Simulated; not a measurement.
# Sb2Te3, a composed functional: a self-consistent calculation at fixed positions

Program: an electronic-structure code (development build), plane waves with its own PAW datasets. The cell matches entry 1530738 of the Crystallography Open Database, at 0.995 times its volume per atom.

## Input

Lengths are in Å, energies in eV and positions fractional. Keys for the starting density, mixing and convergence are left out.

```yaml
crystal:
  lattice:
    - [4.243251, 0.0, 0.0]
    - [-2.121626, 3.674766, 0.0]
    - [-2.121626, 1.224922, 9.970812]
  atoms:
    - { symbol: Sb, position: [0.6, 0.4, 0.8] }
    - { symbol: Sb, position: [0.4, 0.6, 0.2] }
    - { symbol: Te, position: [0.789, 0.211, 0.367] }
    - { symbol: Te, position: [0.211, 0.789, 0.633] }
    - { symbol: Te, position: [0.0, 0.0, 0.0] }
kpoints:
  mp_grid: { grid: [3, 3, 1], shift: [0, 0, 0] }
magnetization:
  spin_polarized: false
scf:
  occupations: { method: methfessel_paxton, width: 0.0383 }
hamiltonian:
  pseudopotentials: { kind: paw }
  xc: { exchange: pbe, correlation: pbe, exx: { coeff: 0.233 } }
basis:
  ecutwfc: 420
```

## Result

The hybrid ran on the mesh above. Its free energy and density were then corrected to a 5×5×2 mesh, by adding the change that a PBE run showed between the two meshes.

- Free energy: -33925.6531 eV per cell, -6785.1306 eV per atom (its zero depends on the PAW datasets)
- Valence electrons: 78
- k-points at the start of the run: 4
- Spin: not polarised

Electrons near each atom are the smooth valence density's integral over a sphere (radii in Å: Sb 1.40, Te 1.40). The spheres may overlap, only waves up to 11 Å⁻¹ are summed, and the values aren't ionic charges.

| Atom | Electrons |
|---|---|
| Sb 1 | 12.89 |
| Sb 2 | 12.89 |
| Te 3 | 14.06 |
| Te 4 | 14.06 |
| Te 5 | 14.10 |

Long-wave Fourier components of the smooth valence density, as its integral over the cell times exp(-iG·r), in electrons:

| h k l | d, Å | Re | Im |
|---|---|---|---|
| 0 0 1 | 9.971 | 3.57 | 0.00 |
| 0 0 2 | 4.985 | -8.93 | 0.00 |
| 0 1 0 | 3.647 | -0.19 | 0.00 |
| 1 0 0 | 3.647 | -0.19 | 0.00 |
| 1 -1 -1 | 3.647 | -0.19 | 0.00 |
| 0 1 1 | 3.569 | -2.07 | 0.00 |
| 1 0 -1 | 3.569 | -2.07 | 0.00 |
| 1 -1 0 | 3.569 | -2.08 | 0.00 |
| 0 0 3 | 3.324 | 11.2 | 0.00 |
| 1 0 1 | 3.298 | 6.13 | 0.00 |
| 1 -1 -2 | 3.298 | 6.15 | 0.00 |
| 0 1 -1 | 3.298 | 6.13 | 0.00 |
| 0 1 2 | 3.131 | 46.2 | 0.00 |
| 1 0 -2 | 3.131 | 46.2 | 0.00 |

This state isn't known to be the ground state.
